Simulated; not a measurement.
# F12Cr2Cs4, r2SCAN: a self-consistent calculation at fixed positions

Program: an electronic-structure code (development build), plane waves with its own PAW datasets. The cell is disordered. It was generated, and needn't be a real material.

## Input

Lengths are in Å, energies in eV and positions fractional. Keys for the starting density, mixing and convergence are left out.

```yaml
crystal:
  lattice:
    - [8.389925, 2.213268, -0.046684]
    - [0.200277, 6.521104, -1.629094]
    - [1.163065, 3.778034, 6.380965]
  atoms:
    - { symbol: F, position: [0.937545, 0.651737, 0.566523] }
    - { symbol: F, position: [0.153544, 0.616855, 0.473679] }
    - { symbol: F, position: [0.564438, 0.338516, 0.708868] }
    - { symbol: F, position: [0.40792, 0.412548, 0.569887] }
    - { symbol: F, position: [0.719452, 0.00248, 0.180482] }
    - { symbol: F, position: [0.797806, 0.476245, 0.659988] }
    - { symbol: F, position: [0.34932, 0.953786, 0.541752] }
    - { symbol: F, position: [0.363999, 0.483335, 0.792312] }
    - { symbol: F, position: [0.453625, 0.594715, 0.348804] }
    - { symbol: F, position: [0.456144, 0.865098, 0.291752] }
    - { symbol: F, position: [0.455203, 0.686684, 0.620426] }
    - { symbol: F, position: [0.013112, 0.695985, 0.089865] }
    - { symbol: Cr, position: [0.21023, 0.865653, 0.197976] }
    - { symbol: Cr, position: [0.15099, 0.763122, 0.714835] }
    - { symbol: Cs, position: [0.313277, 0.325407, 0.212014] }
    - { symbol: Cs, position: [0.10296, 0.250683, 0.802526] }
    - { symbol: Cs, position: [0.602649, 0.774283, 0.906128] }
    - { symbol: Cs, position: [0.851623, 0.157886, 0.431869] }
kpoints:
  mp_grid: { grid: [3, 3, 3], shift: [0.5, 0.0, 0.0] }
magnetization:
  spin_polarized: false
scf:
  occupations: { method: fermi_dirac }
  lower_state_search: "off"
hamiltonian:
  pseudopotentials: { kind: paw }
  xc: r2scan
basis:
  ecutwfc: 500
```

## Result

- Free energy: -39199.7657 eV per cell, -2177.7648 eV per atom (its zero depends on the PAW datasets)
- Energy extrapolated to zero smearing: -39199.4679 eV per cell
- Valence electrons: 148
- k-points at the start of the run: 14
- Spin: not polarised

Electrons near each atom are the smooth valence density's integral over a sphere (radii in Å: F 0.96, Cr 1.40, Cs 1.40). The spheres may overlap, only waves up to 11 Å⁻¹ are summed, and the values aren't ionic charges.

| Atom | Electrons |
|---|---|
| F 1 | 6.58 |
| F 2 | 6.66 |
| F 3 | 6.58 |
| F 4 | 6.57 |
| F 5 | 6.61 |
| F 6 | 6.56 |
| F 7 | 6.61 |
| F 8 | 6.66 |
| F 9 | 6.54 |
| F 10 | 6.58 |
| F 11 | 6.56 |
| F 12 | 6.59 |
| Cr 13 | 12.60 |
| Cr 14 | 12.53 |
| Cs 15 | 6.69 |
| Cs 16 | 6.67 |
| Cs 17 | 6.67 |
| Cs 18 | 6.66 |

Long-wave Fourier components of the smooth valence density, as its integral over the cell times exp(-iG·r), in electrons:

| h k l | d, Å | Re | Im |
|---|---|---|---|
| 1 0 0 | 8.149 | -10.3 | -31.3 |
| 0 0 1 | 7.029 | -26.3 | 8.70 |
| 0 1 0 | 6.290 | -13.2 | 32.1 |
| 1 0 1 | 5.983 | 4.49 | 7.07 |
| 1 1 0 | 5.598 | 23.5 | 8.36 |
| 1 1 1 | 5.387 | -12.4 | 7.11 |
| 0 1 1 | 5.331 | 19.4 | -29.9 |
| 1 0 -1 | 4.842 | 8.70 | 4.94 |
| 1 -1 0 | 4.529 | -13.9 | -3.37 |
| 0 1 -1 | 4.232 | 7.94 | 23.8 |
| 2 0 0 | 4.074 | 1.33 | 4.79 |
| 2 1 1 | 3.957 | 15.8 | -0.39 |
| 2 0 1 | 3.900 | 0.03 | -13.6 |
| 1 -1 -1 | 3.891 | -0.78 | -4.49 |

This state isn't known to be the ground state.
